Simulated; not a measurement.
# MnAs2O6, r2SCAN +U: a self-consistent calculation at fixed positions

Program: an electronic-structure code (development build), plane waves with its own PAW datasets. The cell is a known structure type with other elements put in, at an estimated volume. It was generated, and needn't be a real material.

## Input

Lengths are in Å, energies in eV and positions fractional. Keys for the starting density, mixing and convergence are left out.

```yaml
crystal:
  lattice:
    - [4.937898, 0.0, 0.0]
    - [-2.468944, 4.276343, 0.0]
    - [0.0, 0.0, 4.422218]
  atoms:
    - { symbol: Mn, position: [0.0, 0.0, 0.0], spin: 0.56 }
    - { symbol: As, position: [0.33333, 0.66667, 0.5] }
    - { symbol: As, position: [0.66667, 0.33333, 0.5] }
    - { symbol: O, position: [0.3565, 0.0, 0.2677] }
    - { symbol: O, position: [0.0, 0.3565, 0.2677] }
    - { symbol: O, position: [0.6435, 0.6435, 0.2677] }
    - { symbol: O, position: [0.0, 0.6435, 0.7323] }
    - { symbol: O, position: [0.6435, 0.0, 0.7323] }
    - { symbol: O, position: [0.3565, 0.3565, 0.7323] }
kpoints:
  mp_grid: { grid: [4, 4, 4], shift: [0.0, 0.0, 0.5] }
magnetization:
  spin_polarized: true
scf:
  occupations: { method: fermi_dirac, width: 0.0246 }
hamiltonian:
  pseudopotentials: { kind: paw }
  xc: r2scan
  hubbard:
    projectors: all-electron-ortho-atomic
    sites: [{ species: Mn, l: d, u_eff: 4.71 }]
    double_counting: amf
basis:
  ecutwfc: 500
```

## Result

- Free energy: -17044.9119 eV per cell, -1893.8791 eV per atom (its zero depends on the PAW datasets)
- Valence electrons: 81
- Spin: collinear
- Total spin moment of the cell: about 1.0 μB

Electrons near each atom are the smooth valence density's integral over a sphere (radii in Å: Mn 1.40, As 1.40, O 0.95). The spheres may overlap, only waves up to 11 Å⁻¹ are summed, and the values aren't ionic charges. The spin moments are the program's own, from other spheres that don't overlap.

| Atom | Electrons | Spin moment, μB |
|---|---|---|
| Mn 1 | 14.25 | 0.84 |
| As 2 | 15.50 | 0.00 |
| As 3 | 15.50 | 0.00 |
| O 4 | 5.77 | 0.01 |
| O 5 | 5.77 | 0.01 |
| O 6 | 5.77 | 0.01 |
| O 7 | 5.77 | 0.01 |
| O 8 | 5.77 | 0.01 |
| O 9 | 5.77 | 0.01 |

Eigenvalues of the Hubbard occupation matrices (spin up; spin down):

- Mn 1 3d: 0.07 0.07 0.98 0.98 1.00; 0.03 0.08 0.08 0.99 0.99

Long-wave Fourier components of the smooth valence density, as its integral over the cell times exp(-iG·r), in electrons:

| h k l | d, Å | Re | Im |
|---|---|---|---|
| 0 0 1 | 4.422 | -14.9 | 0.00 |
| 1 0 0 | 4.276 | -2.08 | 0.00 |
| 0 1 0 | 4.276 | -2.08 | 0.00 |
| 1 -1 0 | 4.276 | -2.08 | 0.00 |
| 0 1 1 | 3.074 | 20.5 | 0.00 |
| 0 1 -1 | 3.074 | 20.5 | 0.00 |
| 1 0 1 | 3.074 | 20.5 | 0.00 |
| 1 0 -1 | 3.074 | 20.5 | 0.00 |
| 1 -1 1 | 3.074 | 20.5 | 0.00 |
| 1 -1 -1 | 3.074 | 20.5 | 0.00 |
| 1 1 0 | 2.469 | 14.8 | 0.00 |
| 2 -1 0 | 2.469 | 14.8 | 0.00 |
| 1 -2 0 | 2.469 | 14.8 | 0.00 |
| 0 0 2 | 2.211 | 4.23 | 0.00 |

This state isn't known to be the ground state.
